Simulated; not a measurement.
# Er2Pd2K2O6, PBE: a self-consistent calculation at fixed positions

Program: an electronic-structure code (development build), plane waves with its own PAW datasets. The cell is a known structure type with other elements put in, then strained and with its atoms displaced. It was generated, and needn't be a real material.

## Input

Lengths are in Å, energies in eV and positions fractional. Keys for the starting density, mixing and convergence are left out.

```yaml
crystal:
  lattice:
    - [-0.125571, 3.89837, -0.021206]
    - [6.588783, -2.158297, 0.130179]
    - [1.698075, -0.020126, -6.937766]
  atoms:
    - { symbol: Er, position: [0.612128, 0.263289, 0.94797] }
    - { symbol: Er, position: [0.374309, 0.72803, 0.068204] }
    - { symbol: Pd, position: [0.997838, 0.027047, 0.225673] }
    - { symbol: Pd, position: [0.992508, 0.9557, 0.769105] }
    - { symbol: K, position: [0.374856, 0.685446, 0.56744] }
    - { symbol: K, position: [0.645042, 0.292721, 0.440398] }
    - { symbol: O, position: [0.825716, 0.674793, 0.882207] }
    - { symbol: O, position: [0.16691, 0.354867, 0.119465] }
    - { symbol: O, position: [0.485443, 0.004036, 0.794924] }
    - { symbol: O, position: [0.514313, 0.994698, 0.167194] }
    - { symbol: O, position: [0.16654, 0.31016, 0.735022] }
    - { symbol: O, position: [0.854336, 0.725048, 0.258079] }
kpoints:
  mp_grid: { grid: [5, 3, 3], shift: [0.5, 0.5, 0.5] }
magnetization:
  spin_polarized: false
scf:
  occupations: { method: fermi_dirac }
  lower_state_search: "off"
hamiltonian:
  pseudopotentials: { kind: paw }
  xc: pbe
basis:
  ecutwfc: 420
```

## Result

- Free energy: -44601.9418 eV per cell, -3716.8285 eV per atom (its zero depends on the PAW datasets)
- Energy extrapolated to zero smearing: -44601.3359 eV per cell
- Valence electrons: 134
- k-points at the start of the run: 23
- Spin: not polarised

Electrons near each atom are the smooth valence density's integral over a sphere (radii in Å: Er 1.40, Pd 1.40, K 1.40, O 0.95). The spheres may overlap, only waves up to 11 Å⁻¹ are summed, and the values aren't ionic charges.

| Atom | Electrons |
|---|---|
| Er 1 | 20.17 |
| Er 2 | 20.26 |
| Pd 3 | 17.82 |
| Pd 4 | 17.96 |
| K 5 | 7.92 |
| K 6 | 7.88 |
| O 7 | 5.70 |
| O 8 | 5.61 |
| O 9 | 5.77 |
| O 10 | 5.86 |
| O 11 | 5.56 |
| O 12 | 5.66 |

Long-wave Fourier components of the smooth valence density, as its integral over the cell times exp(-iG·r), in electrons:

| h k l | d, Å | Re | Im |
|---|---|---|---|
| 0 0 1 | 6.968 | 39.1 | -0.93 |
| 0 1 0 | 6.357 | 24.2 | 2.11 |
| 0 1 1 | 5.314 | 11.1 | 0.18 |
| 0 1 -1 | 4.253 | -1.93 | 0.62 |
| 1 -1 0 | 3.791 | 2.50 | 0.84 |
| 1 0 0 | 3.656 | -4.69 | -0.05 |
| 0 0 2 | 3.484 | -9.12 | -5.65 |
| 1 -1 -1 | 3.412 | -19.7 | -2.14 |
| 0 1 2 | 3.385 | -14.7 | -4.16 |
| 1 0 1 | 3.338 | -13.6 | -1.27 |
| 1 -1 1 | 3.253 | 0.33 | 0.21 |
| 0 2 0 | 3.179 | -18.5 | 2.22 |
| 0 2 1 | 3.167 | -24.1 | 0.91 |
| 1 0 -1 | 3.146 | -9.53 | 0.17 |

This state isn't known to be the ground state.
